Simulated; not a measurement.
# La2Ni2O2As2, a composed functional: a self-consistent calculation at fixed positions

Program: an electronic-structure code (development build), plane waves with its own PAW datasets. The cell is a known structure type with other elements put in, then strained and with its atoms displaced. It was generated, and needn't be a real material.

## Input

Lengths are in Å, energies in eV and positions fractional. Keys for the starting density, mixing and convergence are left out.

```yaml
crystal:
  lattice:
    - [4.077137, 0.033671, -0.087883]
    - [0.033671, 3.94808, 0.123685]
    - [-0.175935, 0.247608, 8.347179]
  atoms:
    - { symbol: La, position: [0.27859, 0.214163, 0.176873] }
    - { symbol: La, position: [0.725497, 0.722443, 0.812519] }
    - { symbol: Ni, position: [0.799509, 0.259574, 0.512648] }
    - { symbol: Ni, position: [0.264116, 0.727466, 0.492978] }
    - { symbol: O, position: [0.743947, 0.215424, 0.983534] }
    - { symbol: O, position: [0.298171, 0.771907, 0.974145] }
    - { symbol: As, position: [0.237262, 0.214686, 0.666959] }
    - { symbol: As, position: [0.77686, 0.741445, 0.389642] }
kpoints:
  mp_grid: { grid: [3, 3, 1], shift: [0, 0, 0] }
magnetization:
  spin_polarized: false
scf:
  occupations: { method: fermi_dirac }
hamiltonian:
  pseudopotentials: { kind: paw }
  xc: { exchange: pbe, correlation: pbe, exx: { coeff: 0.239 } }
basis:
  ecutwfc: 420
```

## Result

The hybrid ran on the mesh above. Its free energy and density were then corrected to a 5×5×2 mesh, by adding the change that a PBE run showed between the two meshes.

- Free energy: -35038.5149 eV per cell, -4379.8144 eV per atom (its zero depends on the PAW datasets)
- Valence electrons: 100
- k-points at the start of the run: 5
- Spin: not polarised

Electrons near each atom are the smooth valence density's integral over a sphere (radii in Å: La 1.40, Ni 1.38, O 0.95, As 1.40). The spheres may overlap, only waves up to 11 Å⁻¹ are summed, and the values aren't ionic charges.

| Atom | Electrons |
|---|---|
| La 1 | 8.08 |
| La 2 | 8.31 |
| Ni 3 | 18.27 |
| Ni 4 | 18.14 |
| O 5 | 5.64 |
| O 6 | 5.65 |
| As 7 | 14.35 |
| As 8 | 14.72 |

Long-wave Fourier components of the smooth valence density, as its integral over the cell times exp(-iG·r), in electrons:

| h k l | d, Å | Re | Im |
|---|---|---|---|
| 0 0 1 | 8.329 | -32.9 | 5.72 |
| 0 0 2 | 4.165 | 29.1 | 2.69 |
| 1 0 0 | 4.074 | 2.51 | -0.43 |
| 0 1 0 | 3.942 | 1.02 | 0.40 |
| 1 0 -1 | 3.724 | -13.3 | -2.08 |
| 0 1 1 | 3.651 | 12.9 | -2.50 |
| 1 0 1 | 3.599 | -1.73 | -2.43 |
| 0 1 -1 | 3.481 | -4.77 | -4.14 |
| 1 0 -2 | 2.978 | 22.7 | 6.11 |
| 0 1 2 | 2.955 | -30.2 | 2.92 |
| 1 1 0 | 2.860 | 7.97 | -8.07 |
| 1 0 2 | 2.851 | -17.3 | 5.68 |
| 1 -1 0 | 2.807 | -8.62 | 2.88 |
| 0 1 -2 | 2.779 | 23.8 | 8.96 |

This state isn't known to be the ground state.
